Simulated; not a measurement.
# Se4Tl2Fe2, a composed functional: a self-consistent calculation at fixed positions

Program: an electronic-structure code (development build), plane waves with its own PAW datasets. The cell is strained, with displaced atoms. It was generated, and needn't be a real material.

## Input

Lengths are in Å, energies in eV and positions fractional. Keys for the starting density, mixing and convergence are left out.

```yaml
crystal:
  lattice:
    - [-0.124948, 5.559863, -0.074793]
    - [6.113898, -2.916179, 0.015553]
    - [3.415511, 0.009015, -6.485381]
  atoms:
    - { symbol: Se, position: [0.528223, 0.074225, 0.694404] }
    - { symbol: Se, position: [0.52602, 0.982086, 0.287086] }
    - { symbol: Tl, position: [0.141816, 0.387993, 0.357739] }
    - { symbol: Tl, position: [0.791602, 0.650096, 0.645116] }
    - { symbol: Fe, position: [0.257525, 0.025622, 0.964998] }
    - { symbol: Fe, position: [0.769009, 0.992182, 0.004341] }
    - { symbol: Se, position: [0.146502, 0.347127, 0.912947] }
    - { symbol: Se, position: [0.77705, 0.620285, 0.093604] }
kpoints:
  mp_grid: { grid: [4, 4, 3], shift: [0.0, 0.0, 0.0] }
magnetization:
  spin_polarized: false
scf:
  occupations: { method: cold, width: 0.073 }
  lower_state_search: "off"
hamiltonian:
  pseudopotentials: { kind: paw }
  xc: { exchange: r2scan, correlation: pbe }
basis:
  ecutwfc: 500
```

## Result

- Free energy: -53793.5998 eV per cell, -6724.2000 eV per atom (its zero depends on the PAW datasets)
- Energy extrapolated to zero smearing: -53793.6003 eV per cell
- Valence electrons: 122
- k-points at the start of the run: 26
- Spin: not polarised

Electrons near each atom are the smooth valence density's integral over a sphere (radii in Å: Se 1.40, Tl 1.40, Fe 1.40). The spheres may overlap, only waves up to 11 Å⁻¹ are summed, and the values aren't ionic charges.

| Atom | Electrons |
|---|---|
| Se 1 | 14.96 |
| Se 2 | 14.88 |
| Tl 3 | 11.10 |
| Tl 4 | 11.11 |
| Fe 5 | 15.47 |
| Fe 6 | 15.78 |
| Se 7 | 15.12 |
| Se 8 | 14.97 |

Long-wave Fourier components of the smooth valence density, as its integral over the cell times exp(-iG·r), in electrons:

| h k l | d, Å | Re | Im |
|---|---|---|---|
| 0 0 1 | 6.471 | 31.6 | 1.90 |
| 0 1 1 | 5.609 | 21.3 | 1.24 |
| 0 1 0 | 5.339 | 22.4 | -6.46 |
| 1 -1 0 | 5.036 | -4.12 | 3.58 |
| 1 0 0 | 4.825 | -6.54 | 8.98 |
| 1 -1 -1 | 4.419 | 6.00 | -2.47 |
| 1 0 1 | 4.396 | 15.0 | 0.38 |
| 1 -1 1 | 3.642 | 25.1 | 3.65 |
| 0 1 2 | 3.622 | 25.3 | 3.46 |
| 1 0 -1 | 3.494 | 7.57 | -0.71 |
| 0 1 -1 | 3.407 | 4.08 | -5.13 |
| 1 -2 -1 | 3.321 | -13.5 | 3.65 |
| 0 0 2 | 3.236 | 9.74 | 1.97 |
| 1 1 1 | 3.190 | -7.64 | -5.94 |

This state isn't known to be the ground state.
